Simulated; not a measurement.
# Tb8As6, PBE: a self-consistent calculation at fixed positions

Program: an electronic-structure code (development build), plane waves with its own PAW datasets. The cell is a known structure type with other elements put in, then strained and with its atoms displaced. It was generated, and needn't be a real material.

## Input

Lengths are in Å, energies in eV and positions fractional. Keys for the starting density, mixing and convergence are left out.

```yaml
crystal:
  lattice:
    - [-4.391191, 4.294857, 4.402472]
    - [4.440989, -4.40918, 4.566594]
    - [4.507231, 4.52522, -4.516795]
  atoms:
    - { symbol: Tb, position: [0.131583, 0.136622, 0.136218] }
    - { symbol: Tb, position: [0.861397, 0.489687, 0.992085] }
    - { symbol: Tb, position: [0.538282, 0.006151, 0.384694] }
    - { symbol: Tb, position: [0.983861, 0.868439, 0.481908] }
    - { symbol: Tb, position: [0.369857, 0.515607, 0.007975] }
    - { symbol: Tb, position: [0.668438, 0.645143, 0.637647] }
    - { symbol: Tb, position: [0.011961, 0.37599, 0.491292] }
    - { symbol: Tb, position: [0.52224, 0.015108, 0.883978] }
    - { symbol: As, position: [0.239481, 0.632184, 0.375384] }
    - { symbol: As, position: [0.359076, 0.270356, 0.605889] }
    - { symbol: As, position: [0.765197, 0.883748, 0.134495] }
    - { symbol: As, position: [0.128659, 0.779268, 0.868116] }
    - { symbol: As, position: [0.635081, 0.382353, 0.246027] }
    - { symbol: As, position: [0.849962, 0.091125, 0.73613] }
kpoints:
  mp_grid: { grid: [3, 3, 3], shift: [0.0, 0.0, 0.0] }
magnetization:
  spin_polarized: false
scf:
  occupations: { method: fermi_dirac }
  lower_state_search: "off"
hamiltonian:
  pseudopotentials: { kind: paw }
  xc: pbe
basis:
  ecutwfc: 420
```

## Result

- Free energy: -108664.4760 eV per cell, -7761.7483 eV per atom (its zero depends on the PAW datasets)
- Energy extrapolated to zero smearing: -108661.2096 eV per cell
- Valence electrons: 242
- k-points at the start of the run: 14
- Spin: not polarised

Electrons near each atom are the smooth valence density's integral over a sphere (radii in Å: Tb 1.40, As 1.40). The spheres may overlap, only waves up to 11 Å⁻¹ are summed, and the values aren't ionic charges.

| Atom | Electrons |
|---|---|
| Tb 1 | 16.90 |
| Tb 2 | 16.86 |
| Tb 3 | 16.92 |
| Tb 4 | 16.92 |
| Tb 5 | 16.85 |
| Tb 6 | 16.89 |
| Tb 7 | 16.91 |
| Tb 8 | 16.89 |
| As 9 | 14.15 |
| As 10 | 14.13 |
| As 11 | 14.25 |
| As 12 | 14.16 |
| As 13 | 14.19 |
| As 14 | 14.28 |

Long-wave Fourier components of the smooth valence density, as its integral over the cell times exp(-iG·r), in electrons:

| h k l | d, Å | Re | Im |
|---|---|---|---|
| 0 1 0 | 6.370 | 3.27 | 1.93 |
| 0 1 -1 | 6.369 | 3.71 | -2.99 |
| 0 0 1 | 6.363 | -2.87 | -4.07 |
| 1 0 -1 | 6.296 | -2.00 | 0.77 |
| 1 0 0 | 6.206 | 4.94 | 10.3 |
| 1 -1 0 | 6.198 | 3.81 | 4.32 |
| 1 1 -1 | 4.483 | 10.5 | -4.72 |
| 1 -1 -1 | 4.473 | -5.47 | -3.46 |
| 1 -1 1 | 4.408 | -0.23 | -3.18 |
| 1 1 -2 | 3.683 | 2.17 | -7.28 |
| 1 0 -2 | 3.679 | 1.71 | -11.1 |
| 0 2 -1 | 3.679 | 10.2 | 0.80 |
| 0 1 1 | 3.675 | -8.01 | 6.41 |
| 0 1 -2 | 3.675 | -3.09 | -3.53 |

This state isn't known to be the ground state.
